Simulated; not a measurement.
# Ta2As2, RPBE: a self-consistent calculation at fixed positions

Program: an electronic-structure code (development build), plane waves with its own PAW datasets. The cell is a known structure type with other elements put in, at an estimated volume. It was generated, and needn't be a real material.

## Input

Lengths are in Å, energies in eV and positions fractional. Keys for the starting density, mixing and convergence are left out.

```yaml
crystal:
  lattice:
    - [0.0, 3.415084, 0.0]
    - [3.415084, 0.0, 0.0]
    - [1.707542, 1.707542, -5.840511]
  atoms:
    - { symbol: Ta, position: [0.0, 0.0, 0.0] }
    - { symbol: Ta, position: [0.75, 0.25, 0.5] }
    - { symbol: As, position: [0.5, 0.5, 0.0] }
    - { symbol: As, position: [0.25, 0.75, 0.5] }
kpoints:
  mp_grid: { grid: [6, 6, 3], shift: [0.0, 0.0, 0.5] }
magnetization:
  spin_polarized: false
scf:
  occupations: { method: cold, width: 0.0953 }
  lower_state_search: "off"
hamiltonian:
  pseudopotentials: { kind: paw }
  xc: rpbe
basis:
  ecutwfc: 420
```

## Result

- Free energy: -29611.9437 eV per cell, -7402.9859 eV per atom (its zero depends on the PAW datasets)
- Energy extrapolated to zero smearing: -29611.9442 eV per cell
- Valence electrons: 56
- k-points at the start of the run: 34
- Spin: not polarised

Electrons near each atom are the smooth valence density's integral over a sphere (radii in Å: Ta 1.40, As 1.40). The spheres may overlap, only waves up to 11 Å⁻¹ are summed, and the values aren't ionic charges.

| Atom | Electrons |
|---|---|
| Ta 1 | 11.51 |
| Ta 2 | 11.51 |
| As 3 | 14.73 |
| As 4 | 14.73 |

Long-wave Fourier components of the smooth valence density, as its integral over the cell times exp(-iG·r), in electrons:

| h k l | d, Å | Re | Im |
|---|---|---|---|
| 0 1 0 | 3.278 | -3.35 | 3.35 |
| 0 1 1 | 3.278 | -3.35 | -3.35 |
| 1 0 0 | 3.278 | -3.35 | -3.35 |
| 1 0 1 | 3.278 | -3.35 | 3.35 |
| 0 0 2 | 2.920 | 32.5 | 0.00 |
| 0 1 2 | 2.567 | -3.68 | 3.68 |
| 0 1 -1 | 2.567 | -3.68 | -3.68 |
| 1 0 2 | 2.567 | -3.68 | -3.68 |
| 1 0 -1 | 2.567 | -3.68 | 3.68 |
| 1 1 0 | 2.232 | 24.3 | 0.00 |
| 1 1 2 | 2.232 | 24.3 | 0.00 |
| 1 -1 1 | 2.232 | 24.3 | 0.00 |
| 1 -1 -1 | 2.232 | 24.3 | 0.00 |
| 0 1 3 | 1.928 | -3.73 | -3.73 |

This state isn't known to be the ground state.
